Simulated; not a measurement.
# Se2Tm2, PBE: a self-consistent calculation at fixed positions

Program: an electronic-structure code (development build), plane waves with its own PAW datasets. The cell is disordered. It was generated, and needn't be a real material.

## Input

Lengths are in Å, energies in eV and positions fractional. Keys for the starting density, mixing and convergence are left out.

```yaml
crystal:
  lattice:
    - [4.030447, -0.5782, -0.30216]
    - [-0.240947, 5.261726, 0.461181]
    - [1.432187, -0.212813, 5.432492]
  atoms:
    - { symbol: Se, position: [0.156917, 0.865861, 0.504513] }
    - { symbol: Se, position: [0.742012, 0.194641, 0.411491] }
    - { symbol: Tm, position: [0.169835, 0.357266, 0.779183] }
    - { symbol: Tm, position: [0.684089, 0.778391, 0.063919] }
kpoints:
  mp_grid: { grid: [5, 4, 3], shift: [0.5, 0.5, 0.5] }
magnetization:
  spin_polarized: false
scf:
  occupations: { method: fermi_dirac }
  lower_state_search: "off"
hamiltonian:
  pseudopotentials: { kind: paw }
  xc: pbe
basis:
  ecutwfc: 420
```

## Result

- Free energy: -36763.2247 eV per cell, -9190.8062 eV per atom (its zero depends on the PAW datasets)
- Energy extrapolated to zero smearing: -36762.8561 eV per cell
- Valence electrons: 78
- k-points at the start of the run: 30
- Spin: not polarised

Electrons near each atom are the smooth valence density's integral over a sphere (radii in Å: Se 1.40, Tm 1.40). The spheres may overlap, only waves up to 11 Å⁻¹ are summed, and the values aren't ionic charges.

| Atom | Electrons |
|---|---|
| Se 1 | 14.98 |
| Se 2 | 14.97 |
| Tm 3 | 20.84 |
| Tm 4 | 20.80 |

Long-wave Fourier components of the smooth valence density, as the integral over the cell of the density times exp(-iG·r), in electrons:

| h k l | d, Å | Re | Im |
|---|---|---|---|
| 0 0 1 | 5.510 | -4.10 | 4.79 |
| 0 1 0 | 5.175 | 5.09 | 1.30 |
| 1 0 0 | 3.929 | 7.78 | 2.78 |
| 0 1 1 | 3.918 | 3.04 | 0.06 |
| 0 1 -1 | 3.641 | -24.4 | 27.7 |
| 1 0 1 | 3.544 | 16.6 | 23.0 |
| 1 -1 0 | 3.488 | 6.25 | 17.2 |
| 1 -1 1 | 3.128 | 16.3 | 25.4 |
| 1 0 -1 | 2.938 | -34.8 | 0.17 |
| 1 1 0 | 2.862 | -9.91 | 1.61 |
| 1 -1 -1 | 2.794 | 32.2 | 11.8 |
| 1 1 1 | 2.755 | -36.0 | -18.2 |
| 0 0 2 | 2.755 | 11.0 | 3.09 |
| 0 2 0 | 2.587 | -25.4 | 22.6 |

This state isn't known to be the ground state. Spin polarisation was switched off, and a magnetic state may lie much lower.
